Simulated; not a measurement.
# SiC2H4, Hartree-Fock: a self-consistent calculation at fixed positions

Program: an electronic-structure code (development build), plane waves with its own PAW datasets. The system is an isolated atom, molecule or cluster in a periodic box.

## Input

Lengths are in Å, energies in eV and positions fractional. Keys for the starting density, mixing and convergence are left out.

```yaml
crystal:
  lattice:
    - [15.377116, 0.0, 0.0]
    - [0.0, 13.973469, 0.0]
    - [0.0, 0.0, 13.136236]
  atoms:
    - { symbol: Si, position: [0.504704523, 0.498493164, 0.506476642] }
    - { symbol: C, position: [0.601539538, 0.550594132, 0.539508833] }
    - { symbol: C, position: [0.410040801, 0.447579643, 0.473766307] }
    - { symbol: H, position: [0.648689626, 0.536500635, 0.493192509] }
    - { symbol: H, position: [0.594599219, 0.613400206, 0.588760419] }
    - { symbol: H, position: [0.419822874, 0.386599794, 0.411239581] }
    - { symbol: H, position: [0.351310374, 0.463230654, 0.511693136] }
kpoints:
  mp_grid: { grid: [1, 1, 1], shift: [0, 0, 0] }
magnetization:
  spin_polarized: false
scf:
  occupations: { method: methfessel_paxton, width: 0.0149 }
hamiltonian:
  pseudopotentials: { kind: paw }
  xc: hf
basis:
  ecutwfc: 420
```

## Result

- Free energy: -1172.0562 eV per cell, -167.4366 eV per atom (its zero depends on the PAW datasets)
- Valence electrons: 16
- k-points at the start of the run: 1
- Spin: not polarised

Electrons near each atom are the smooth valence density's integral over a sphere (radii in Å: Si 1.40, C 1.06, H 0.66). The spheres may overlap, only waves up to 11 Å⁻¹ are summed, and the values aren't ionic charges.

| Atom | Electrons |
|---|---|
| Si 1 | 3.97 |
| C 2 | 4.42 |
| C 3 | 4.27 |
| H 4 | 1.03 |
| H 5 | 0.85 |
| H 6 | 0.74 |
| H 7 | 0.90 |

Long-wave Fourier components of the smooth valence density, as its integral over the cell times exp(-iG·r), in electrons:

| h k l | d, Å | Re | Im |
|---|---|---|---|
| 1 0 0 | 15.377 | -13.0 | 0.44 |
| 0 1 0 | 13.973 | -14.5 | -0.08 |
| 0 0 1 | 13.136 | -14.9 | 0.52 |
| 1 1 0 | 10.341 | 9.39 | -0.26 |
| 1 -1 0 | 10.341 | 14.3 | -0.56 |
| 1 0 1 | 9.988 | 10.7 | -0.73 |
| 1 0 -1 | 9.988 | 13.6 | 0.01 |
| 0 1 1 | 9.571 | 12.6 | -0.39 |
| 0 1 -1 | 9.571 | 14.6 | 0.58 |
| 1 1 1 | 8.126 | -6.71 | 0.44 |
| 1 1 -1 | 8.126 | -10.9 | -0.07 |
| 1 -1 1 | 8.126 | -12.9 | 0.94 |
| 1 -1 -1 | 8.126 | -13.8 | 0.04 |
| 2 0 0 | 7.689 | 6.00 | -0.46 |

This state isn't known to be the ground state.
